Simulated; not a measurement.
# CaF6Ti, r2SCAN: a self-consistent calculation at fixed positions

Program: an electronic-structure code (development build), plane waves with its own PAW datasets. The cell matches entry 1533036 of the Crystallography Open Database, at 1.028 times its volume per atom.

## Input

Lengths are in Å, energies in eV and positions fractional. Keys for the starting density, mixing and convergence are left out.

```yaml
crystal:
  lattice:
    - [2.912064, 1.681277, 4.755379]
    - [-2.912064, 1.681277, 4.755379]
    - [-2.912064, -5.04384, 0.0]
  atoms:
    - { symbol: Ca, position: [0.0, 0.5, 0.5] }
    - { symbol: F, position: [0.468, 0.724, 0.234] }
    - { symbol: F, position: [0.958, 0.234, 0.724] }
    - { symbol: F, position: [0.958, 0.234, 0.234] }
    - { symbol: F, position: [0.532, 0.276, 0.766] }
    - { symbol: F, position: [0.042, 0.766, 0.766] }
    - { symbol: F, position: [0.042, 0.766, 0.276] }
    - { symbol: Ti, position: [0.0, 0.0, 0.0] }
kpoints:
  mp_grid: { grid: [5, 4, 4], shift: [0.5, 0.0, 0.0] }
magnetization:
  spin_polarized: false
scf:
  occupations: { method: methfessel_paxton, width: 0.0986 }
  lower_state_search: "off"
hamiltonian:
  pseudopotentials: { kind: paw }
  xc: r2scan
basis:
  ecutwfc: 500
```

## Result

- Free energy: -9197.3878 eV per cell, -1149.6735 eV per atom (its zero depends on the PAW datasets)
- Energy extrapolated to zero smearing: -9197.3878 eV per cell
- Valence electrons: 64
- k-points at the start of the run: 42
- Spin: not polarised

Electrons near each atom are the smooth valence density's integral over a sphere (radii in Å: Ca 1.40, F 0.96, Ti 1.40). The spheres may overlap, only waves up to 11 Å⁻¹ are summed, and the values aren't ionic charges.

| Atom | Electrons |
|---|---|
| Ca 1 | 8.64 |
| F 2 | 6.74 |
| F 3 | 6.74 |
| F 4 | 6.74 |
| F 5 | 6.74 |
| F 6 | 6.74 |
| F 7 | 6.74 |
| Ti 8 | 11.54 |

Long-wave Fourier components of the smooth valence density, as the integral over the cell of the density times exp(-iG·r), in electrons:

| h k l | d, Å | Re | Im |
|---|---|---|---|
| 0 0 1 | 4.755 | 2.10 | 0.00 |
| 0 1 0 | 4.755 | 2.10 | 0.00 |
| 1 0 -1 | 4.755 | 2.10 | 0.00 |
| 1 1 0 | 4.755 | 15.6 | 0.00 |
| 1 1 -1 | 4.118 | 27.2 | 0.00 |
| 1 0 0 | 4.118 | 27.2 | 0.00 |
| 0 1 1 | 4.118 | 27.2 | 0.00 |
| 0 1 -1 | 2.912 | 1.47 | 0.00 |
| 1 0 -2 | 2.912 | 1.47 | 0.00 |
| 1 -1 -1 | 2.912 | 1.47 | 0.00 |
| 1 2 0 | 2.912 | 2.34 | 0.00 |
| 1 1 1 | 2.912 | 2.34 | 0.00 |
| 2 1 -1 | 2.912 | 2.34 | 0.00 |
| 1 1 -2 | 2.483 | -2.34 | 0.00 |

This state isn't known to be the ground state.
